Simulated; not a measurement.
# OsBr2, B3LYP5: a self-consistent calculation at fixed positions

Program: an electronic-structure code (development build), plane waves with its own PAW datasets. The cell is a known structure type with other elements put in, then strained and with its atoms displaced. It was generated, and needn't be a real material.

## Input

Lengths are in Å, energies in eV and positions fractional. Keys for the starting density, mixing and convergence are left out.

```yaml
crystal:
  lattice:
    - [1.933051, 3.314299, 0.011389]
    - [-1.860062, 3.272158, 0.011186]
    - [-0.023995, -2.17404, 6.194278]
  atoms:
    - { symbol: Os, position: [0.960261, 0.958632, 0.943025], spin: 2.0 }
    - { symbol: Br, position: [0.173998, 0.304174, 0.73777] }
    - { symbol: Br, position: [0.818287, 0.780389, 0.284737] }
kpoints:
  mp_grid: { grid: [3, 3, 2], shift: [0, 0, 0] }
magnetization:
  spin_polarized: true
scf:
  occupations: { method: fermi_dirac }
hamiltonian:
  pseudopotentials: { kind: paw }
  xc: b3lyp5
basis:
  ecutwfc: 420
```

## Result

The hybrid ran on the mesh above. Its free energy and density were then corrected to a 6×6×3 mesh, by adding the change that a BLYP run showed between the two meshes.

- Free energy: -16967.0176 eV per cell, -5655.6725 eV per atom (its zero depends on the PAW datasets)
- Valence electrons: 30
- k-points at the start of the run: 10
- Spin: collinear, with every site's spin moment under 0.01 μB

Electrons near each atom are the smooth valence density's integral over a sphere (radii in Å: Os 1.40, Br 1.40). The spheres may overlap, only waves up to 11 Å⁻¹ are summed, and the values aren't ionic charges.

| Atom | Electrons |
|---|---|
| Os 1 | 14.58 |
| Br 2 | 6.28 |
| Br 3 | 6.01 |

Long-wave Fourier components of the smooth valence density, as its integral over the cell times exp(-iG·r), in electrons:

| h k l | d, Å | Re | Im |
|---|---|---|---|
| 0 0 1 | 6.202 | 11.2 | 4.80 |
| 1 0 0 | 3.269 | 12.4 | 2.56 |
| 1 1 -1 | 3.238 | 8.15 | 1.67 |
| 0 1 0 | 3.208 | 8.92 | 2.69 |
| 1 0 -1 | 3.122 | 3.67 | -1.60 |
| 1 1 0 | 3.111 | 2.71 | 6.06 |
| 0 0 2 | 3.101 | 1.25 | 7.18 |
| 0 1 -1 | 3.069 | 3.66 | 0.18 |
| 1 0 1 | 2.706 | 10.3 | 4.54 |
| 1 1 -2 | 2.679 | 12.1 | -2.12 |
| 0 1 1 | 2.671 | 10.6 | 3.31 |
| 1 1 1 | 2.474 | 6.31 | 5.10 |
| 1 0 -2 | 2.472 | 5.85 | -3.46 |
| 0 1 -2 | 2.446 | 7.67 | -3.37 |

This state isn't known to be the ground state.
